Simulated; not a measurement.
# PbSr3O, HSE06: a self-consistent calculation at fixed positions

Program: an electronic-structure code (development build), plane waves with its own PAW datasets. The cell is a known structure type with other elements put in, at an estimated volume. It was generated, and needn't be a real material.

## Input

Lengths are in Å, energies in eV and positions fractional. Keys for the starting density, mixing and convergence are left out.

```yaml
crystal:
  lattice:
    - [5.031583, 0.0, 0.0]
    - [0.0, 5.031583, 0.0]
    - [0.0, 0.0, 5.031583]
  atoms:
    - { symbol: Pb, position: [0.5, 0.5, 0.5] }
    - { symbol: Sr, position: [0.5, 0.0, 0.0] }
    - { symbol: Sr, position: [0.0, 0.5, 0.0] }
    - { symbol: Sr, position: [0.0, 0.0, 0.5] }
    - { symbol: O, position: [0.0, 0.0, 0.0] }
kpoints:
  mp_grid: { grid: [2, 2, 2], shift: [0, 0, 0] }
magnetization:
  spin_polarized: false
scf:
  occupations: { method: fermi_dirac }
hamiltonian:
  pseudopotentials: { kind: paw }
  xc: hse06
basis:
  ecutwfc: 420
```

## Result

The hybrid ran on the mesh above. Its free energy and density were then corrected to a 4×4×4 mesh, by adding the change that a PBE run showed between the two meshes.

- Free energy: -23122.5038 eV per cell, -4624.5008 eV per atom (its zero depends on the PAW datasets)
- Valence electrons: 50
- k-points at the start of the run: 4
- Spin: not polarised

Electrons near each atom are the smooth valence density's integral over a sphere (radii in Å: Pb 1.40, Sr 1.40, O 0.95). The spheres may overlap, only waves up to 11 Å⁻¹ are summed, and the values aren't ionic charges.

| Atom | Electrons |
|---|---|
| Pb 1 | 12.22 |
| Sr 2 | 8.10 |
| Sr 3 | 8.10 |
| Sr 4 | 8.10 |
| O 5 | 5.70 |

Long-wave Fourier components of the smooth valence density, as its integral over the cell times exp(-iG·r), in electrons:

| h k l | d, Å | Re | Im |
|---|---|---|---|
| 0 0 1 | 5.032 | 1.53 | 0.00 |
| 0 1 0 | 5.032 | 1.53 | 0.00 |
| 1 0 0 | 5.032 | 1.53 | 0.00 |
| 0 1 1 | 3.558 | 8.42 | 0.00 |
| 0 1 -1 | 3.558 | 8.42 | 0.00 |
| 1 0 1 | 3.558 | 8.42 | 0.00 |
| 1 0 -1 | 3.558 | 8.42 | 0.00 |
| 1 1 0 | 3.558 | 8.42 | 0.00 |
| 1 -1 0 | 3.558 | 8.42 | 0.00 |
| 1 1 1 | 2.905 | -16.0 | 0.00 |
| 1 1 -1 | 2.905 | -16.0 | 0.00 |
| 1 -1 1 | 2.905 | -16.0 | 0.00 |
| 1 -1 -1 | 2.905 | -16.0 | 0.00 |
| 0 0 2 | 2.516 | 21.0 | 0.00 |

This state isn't known to be the ground state.
